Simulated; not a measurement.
# Co8B2Nd2, PBE: a self-consistent calculation at fixed positions

Program: an electronic-structure code (development build), plane waves with its own PAW datasets. The cell is disordered. It was generated, and needn't be a real material.

## Input

Lengths are in Å, energies in eV and positions fractional. Keys for the starting density, mixing and convergence are left out.

```yaml
crystal:
  lattice:
    - [4.721095, -0.151652, 0.799676]
    - [-0.762904, 5.667975, -0.383443]
    - [-0.948582, -0.065409, 5.934177]
  atoms:
    - { symbol: Co, position: [0.329964, 0.257683, 0.169676] }
    - { symbol: Co, position: [0.563645, 0.350625, 0.499629] }
    - { symbol: B, position: [0.425482, 0.771257, 0.431659] }
    - { symbol: B, position: [0.306186, 0.911835, 0.935041] }
    - { symbol: Co, position: [0.570251, 0.216824, 0.847718] }
    - { symbol: Co, position: [0.793959, 0.95844, 0.56298] }
    - { symbol: Co, position: [0.990252, 0.098381, 0.905346] }
    - { symbol: Co, position: [0.106988, 0.900787, 0.284546] }
    - { symbol: Co, position: [0.015202, 0.487333, 0.290753] }
    - { symbol: Co, position: [0.741698, 0.122196, 0.229143] }
    - { symbol: Nd, position: [0.652373, 0.672118, 0.045798] }
    - { symbol: Nd, position: [0.128502, 0.528859, 0.729452] }
kpoints:
  mp_grid: { grid: [4, 3, 3], shift: [0.0, 0.0, 0.5] }
magnetization:
  spin_polarized: false
scf:
  occupations: { method: fermi_dirac }
  lower_state_search: "off"
hamiltonian:
  pseudopotentials: { kind: paw }
  xc: pbe
basis:
  ecutwfc: 420
```

## Result

- Free energy: -55975.3670 eV per cell, -4664.6139 eV per atom (its zero depends on the PAW datasets)
- Energy extrapolated to zero smearing: -55974.7080 eV per cell
- Valence electrons: 170
- k-points at the start of the run: 19
- Spin: not polarised

Electrons near each atom are the smooth valence density's integral over a sphere (radii in Å: Co 1.39, B 1.15, Nd 1.40). The spheres may overlap, only waves up to 11 Å⁻¹ are summed, and the values aren't ionic charges.

| Atom | Electrons |
|---|---|
| Co 1 | 17.22 |
| Co 2 | 16.78 |
| B 3 | 2.64 |
| B 4 | 2.83 |
| Co 5 | 17.11 |
| Co 6 | 16.80 |
| Co 7 | 17.18 |
| Co 8 | 17.09 |
| Co 9 | 16.88 |
| Co 10 | 17.20 |
| Nd 11 | 11.86 |
| Nd 12 | 11.76 |

Long-wave Fourier components of the smooth valence density, as its integral over the cell times exp(-iG·r), in electrons:

| h k l | d, Å | Re | Im |
|---|---|---|---|
| 0 0 1 | 6.000 | 3.55 | -24.1 |
| 0 1 0 | 5.636 | 15.6 | -35.6 |
| 1 0 0 | 4.718 | 8.70 | 16.4 |
| 0 1 -1 | 4.226 | 7.19 | -10.0 |
| 0 1 1 | 4.000 | 7.92 | -9.63 |
| 1 -1 0 | 3.973 | 4.21 | -5.09 |
| 1 0 -1 | 3.709 | 8.69 | 1.99 |
| 1 0 1 | 3.709 | -8.87 | -20.0 |
| 1 -1 1 | 3.373 | -0.78 | 3.89 |
| 1 1 0 | 3.344 | 16.7 | 38.9 |
| 1 -1 -1 | 3.255 | 18.7 | 0.03 |
| 0 0 2 | 3.000 | -18.3 | 9.01 |
| 1 1 -1 | 2.962 | -3.20 | -24.9 |
| 1 1 1 | 2.881 | -9.27 | -11.0 |

This state isn't known to be the ground state.
